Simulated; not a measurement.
# O6Ba2MoFe, r2SCAN +U: a self-consistent calculation at fixed positions

Program: an electronic-structure code (development build), plane waves with its own PAW datasets. The cell is a known structure type with other elements put in, at an estimated volume. It was generated, and needn't be a real material.

## Input

Lengths are in Å, energies in eV and positions fractional. Keys for the starting density, mixing and convergence are left out.

```yaml
crystal:
  lattice:
    - [0.0, 4.021275, 4.021275]
    - [4.021275, 0.0, 4.021275]
    - [4.021275, 4.021275, 0.0]
  atoms:
    - { symbol: O, position: [0.736, 0.264, 0.264] }
    - { symbol: O, position: [0.264, 0.736, 0.264] }
    - { symbol: O, position: [0.264, 0.736, 0.736] }
    - { symbol: O, position: [0.736, 0.264, 0.736] }
    - { symbol: O, position: [0.264, 0.264, 0.736] }
    - { symbol: O, position: [0.736, 0.736, 0.264] }
    - { symbol: Ba, position: [0.25, 0.25, 0.25] }
    - { symbol: Ba, position: [0.75, 0.75, 0.75] }
    - { symbol: Mo, position: [0.5, 0.5, 0.5], spin: 2.0 }
    - { symbol: Fe, position: [0.0, 0.0, 0.0], spin: 4.0 }
kpoints:
  mp_grid: { grid: [4, 4, 4], shift: [0.0, 0.0, 0.0] }
magnetization:
  spin_polarized: true
  magnetic_field: -15.2
scf:
  occupations: { method: fermi_dirac, width: 0.0952 }
hamiltonian:
  pseudopotentials: { kind: paw }
  xc: r2scan
  hubbard:
    projectors: all-electron-ortho-atomic
    sites:
      - { species: Fe, l: d, u_eff: 3.01 }
      - { species: Mo, l: d, u_eff: 0.78 }
basis:
  ecutwfc: 500
```

## Result

- Free energy: -24802.1059 eV per cell, -2480.2106 eV per atom (its zero depends on the PAW datasets)
- Energy extrapolated to zero smearing: -24802.1050 eV per cell
- Valence electrons: 86
- k-points at the start of the run: 36 (the crystal's symmetry wasn't imposed)
- Spin: collinear
- Total spin moment of the cell: about -4.0 μB

Electrons near each atom are the smooth valence density's integral over a sphere (radii in Å: O 0.95, Ba 1.40, Mo 1.40, Fe 1.40). The spheres may overlap, only waves up to 11 Å⁻¹ are summed, and the values aren't ionic charges. The spin moments are the program's own, from other spheres that don't overlap.

| Atom | Electrons | Spin moment, μB |
|---|---|---|
| O 1 | 5.78 | -0.03 |
| O 2 | 5.79 | -0.04 |
| O 3 | 5.78 | -0.03 |
| O 4 | 5.79 | -0.04 |
| O 5 | 5.79 | -0.04 |
| O 6 | 5.79 | -0.04 |
| Ba 7 | 7.41 | 0.00 |
| Ba 8 | 7.41 | 0.00 |
| Mo 9 | 13.97 | 0.00 |
| Fe 10 | 15.39 | -3.52 |

Long-wave Fourier components of the smooth valence density, as its integral over the cell times exp(-iG·r), in electrons:

| h k l | d, Å | Re | Im |
|---|---|---|---|
| 1 1 1 | 4.643 | 0.32 | 0.00 |
| 0 0 1 | 4.643 | 0.29 | 0.00 |
| 0 1 0 | 4.643 | 0.29 | 0.00 |
| 1 0 0 | 4.643 | 0.32 | 0.00 |
| 0 1 1 | 4.021 | 22.3 | 0.00 |
| 1 0 1 | 4.021 | 22.4 | 0.00 |
| 1 1 0 | 4.021 | 22.4 | 0.00 |
| 1 1 2 | 2.844 | 15.7 | 0.00 |
| 1 -1 0 | 2.844 | 15.7 | 0.00 |
| 0 1 -1 | 2.844 | 15.6 | 0.00 |
| 1 0 -1 | 2.844 | 15.7 | 0.00 |
| 1 2 1 | 2.844 | 15.7 | 0.00 |
| 2 1 1 | 2.844 | 15.8 | 0.00 |
| 0 1 2 | 2.425 | 4.72 | 0.00 |

This state isn't known to be the ground state.
